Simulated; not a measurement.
# Cu4Cl4O2, PBE +U: a self-consistent calculation at fixed positions

Program: an electronic-structure code (development build), plane waves with its own PAW datasets. The cell matches entry 1548340 of the Crystallography Open Database, at 1.035 times its volume per atom.

## Input

Lengths are in Å, energies in eV and positions fractional. Keys for the starting density, mixing and convergence are left out.

```yaml
crystal:
  lattice:
    - [0.0, 4.85428521, 4.89974878]
    - [3.76639614, 0.0, 4.89974878]
    - [3.76639614, 4.85428521, 0.0]
  atoms:
    - { symbol: Cu, position: [0.5, 0.5, 0.5], spin: 1.0 }
    - { symbol: Cu, position: [0.5, 0.5, 0.0], spin: 1.0 }
    - { symbol: Cu, position: [0.0, 0.5, 0.5], spin: -1.0 }
    - { symbol: Cu, position: [0.5, 0.0, 0.5], spin: -1.0 }
    - { symbol: Cl, position: [0.32412, 0.32412, 0.92588] }
    - { symbol: Cl, position: [0.92588, 0.92588, 0.32412] }
    - { symbol: Cl, position: [0.67588, 0.67588, 0.07412] }
    - { symbol: Cl, position: [0.07412, 0.07412, 0.67588] }
    - { symbol: O, position: [0.625, 0.625, 0.625] }
    - { symbol: O, position: [0.375, 0.375, 0.375] }
kpoints:
  mp_grid: { grid: [4, 4, 4], shift: [0.0, 0.0, 0.0] }
magnetization:
  spin_polarized: true
scf:
  occupations: { method: fermi_dirac }
hamiltonian:
  pseudopotentials: { kind: paw }
  xc: pbe
  hubbard:
    projectors: all-electron-ortho-atomic
    sites: [{ species: Cu, l: d, u_eff: 6.44 }]
basis:
  ecutwfc: 420
```

## Result

- Free energy: -31949.7269 eV per cell, -3194.9727 eV per atom (its zero depends on the PAW datasets)
- Energy extrapolated to zero smearing: -31949.7249 eV per cell
- Valence electrons: 116
- k-points at the start of the run: 24
- Spin: collinear
- Total spin moment of the cell: about 0.0 μB

Electrons near each atom are the smooth valence density's integral over a sphere (radii in Å: Cu 1.40, Cl 1.28, O 0.95). The spheres may overlap, only waves up to 11 Å⁻¹ are summed, and the values aren't ionic charges. The spin moments are the program's own, from other spheres that don't overlap.

| Atom | Electrons | Spin moment, μB |
|---|---|---|
| Cu 1 | 18.67 | 0.55 |
| Cu 2 | 18.67 | 0.55 |
| Cu 3 | 18.67 | -0.55 |
| Cu 4 | 18.67 | -0.55 |
| Cl 5 | 6.22 | 0.15 |
| Cl 6 | 6.22 | -0.15 |
| Cl 7 | 6.22 | 0.15 |
| Cl 8 | 6.22 | -0.15 |
| O 9 | 5.65 | 0.00 |
| O 10 | 5.65 | 0.00 |

Long-wave Fourier components of the smooth valence density, as the integral over the cell of the density times exp(-iG·r), in electrons:

| h k l | d, Å | Re | Im |
|---|---|---|---|
| 0 1 0 | 5.087 | -36.7 | 0.00 |
| 1 0 0 | 5.087 | -36.7 | 0.00 |
| 1 1 1 | 5.087 | 36.7 | 0.00 |
| 0 0 1 | 5.087 | -36.7 | 0.00 |
| 2 1 1 | 3.449 | 3.79 | 0.00 |
| 0 1 -1 | 3.449 | -3.79 | 0.00 |
| 1 2 1 | 2.986 | 2.31 | 0.00 |
| 1 0 -1 | 2.986 | -2.31 | 0.00 |
| 1 -1 0 | 2.976 | 22.6 | 0.00 |
| 1 1 2 | 2.976 | -22.6 | 0.00 |
| 1 2 0 | 2.864 | -14.7 | 0.00 |
| 2 1 0 | 2.864 | -14.7 | 0.00 |
| 2 2 1 | 2.864 | -14.7 | 0.00 |
| 1 1 -1 | 2.864 | 14.7 | 0.00 |

This state isn't known to be the ground state.
